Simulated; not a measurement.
# La2O12N6, PBE: a self-consistent calculation at fixed positions

Program: an electronic-structure code (development build), plane waves with its own PAW datasets. The cell is a slab in vacuum. It was generated, and needn't be a real material.

## Input

Lengths are in Å, energies in eV and positions fractional. Keys for the starting density, mixing and convergence are left out.

```yaml
crystal:
  lattice:
    - [10.481973, 0.0, 0.0]
    - [-0.030574, -6.094109, 0.0]
    - [0.0, 0.0, 13.189667]
  atoms:
    - { symbol: La, position: [0.006845, 0.056642, 0.080522] }
    - { symbol: La, position: [0.521669, 0.634211, 0.214776] }
    - { symbol: O, position: [0.213183, 0.86657, 0.109079] }
    - { symbol: O, position: [0.726385, 0.43535, 0.244701] }
    - { symbol: O, position: [0.825789, 0.860334, 0.095648] }
    - { symbol: O, position: [0.326679, 0.449269, 0.244201] }
    - { symbol: O, position: [0.021753, 0.436621, 0.050099] }
    - { symbol: O, position: [0.520821, 0.022543, 0.187965] }
    - { symbol: O, position: [0.388909, 0.693023, 0.064563] }
    - { symbol: O, position: [0.901545, 0.247184, 0.217798] }
    - { symbol: O, position: [0.651427, 0.682823, 0.068682] }
    - { symbol: O, position: [0.151883, 0.254442, 0.21245] }
    - { symbol: O, position: [0.528141, 0.297715, 0.098069] }
    - { symbol: O, position: [0.020021, 0.88322, 0.245566] }
    - { symbol: "N", position: [0.29117, 0.788914, 0.05029] }
    - { symbol: "N", position: [0.790595, 0.335744, 0.176178] }
    - { symbol: "N", position: [0.761529, 0.778488, 0.033914] }
    - { symbol: "N", position: [0.250767, 0.340126, 0.190535] }
    - { symbol: "N", position: [0.518353, 0.112784, 0.106927] }
    - { symbol: "N", position: [0.020392, 0.695846, 0.249285] }
kpoints:
  mp_grid: { grid: [2, 3, 1], shift: [0.5, 0.5, 0.0] }
magnetization:
  spin_polarized: false
scf:
  occupations: { method: fermi_dirac }
  lower_state_search: "off"
hamiltonian:
  pseudopotentials: { kind: paw }
  xc: pbe
basis:
  ecutwfc: 420
```

## Result

- Free energy: -21593.6061 eV per cell, -1079.6803 eV per atom (its zero depends on the PAW datasets)
- Energy extrapolated to zero smearing: -21593.4276 eV per cell
- Valence electrons: 124
- k-points at the start of the run: 3
- Spin: not polarised

Electrons near each atom are the smooth valence density's integral over a sphere (radii in Å: La 1.40, O 0.95, N 1.02). The spheres may overlap, only waves up to 11 Å⁻¹ are summed, and the values aren't ionic charges.

| Atom | Electrons |
|---|---|
| La 1 | 8.29 |
| La 2 | 8.21 |
| O 3 | 6.02 |
| O 4 | 5.89 |
| O 5 | 6.21 |
| O 6 | 5.98 |
| O 7 | 5.38 |
| O 8 | 6.12 |
| O 9 | 6.06 |
| O 10 | 5.70 |
| O 11 | 5.77 |
| O 12 | 6.04 |
| O 13 | 6.22 |
| O 14 | 6.10 |
| N 15 | 6.29 |
| N 16 | 5.44 |
| N 17 | 5.96 |
| N 18 | 6.20 |
| N 19 | 6.68 |
| N 20 | 5.49 |

Long-wave Fourier components of the smooth valence density, as its integral over the cell times exp(-iG·r), in electrons:

| h k l | d, Å | Re | Im |
|---|---|---|---|
| 0 0 1 | 13.190 | 64.7 | -86.0 |
| 1 0 0 | 10.482 | 1.25 | 0.82 |
| 1 0 1 | 8.206 | -2.03 | 0.91 |
| 1 0 -1 | 8.206 | -1.03 | 2.27 |
| 0 0 2 | 6.595 | -18.5 | -64.1 |
| 0 1 0 | 6.094 | -3.90 | 4.32 |
| 1 0 2 | 5.582 | -1.09 | 7.07 |
| 1 0 -2 | 5.582 | -2.46 | -2.57 |
| 0 1 1 | 5.532 | 0.19 | 14.6 |
| 0 1 -1 | 5.532 | 9.30 | 3.09 |
| 1 -1 0 | 5.280 | 9.87 | 5.16 |
| 1 1 0 | 5.257 | 9.20 | -7.36 |
| 2 0 0 | 5.241 | 10.7 | -0.91 |
| 1 -1 1 | 4.902 | 5.19 | -2.44 |

This state isn't known to be the ground state.
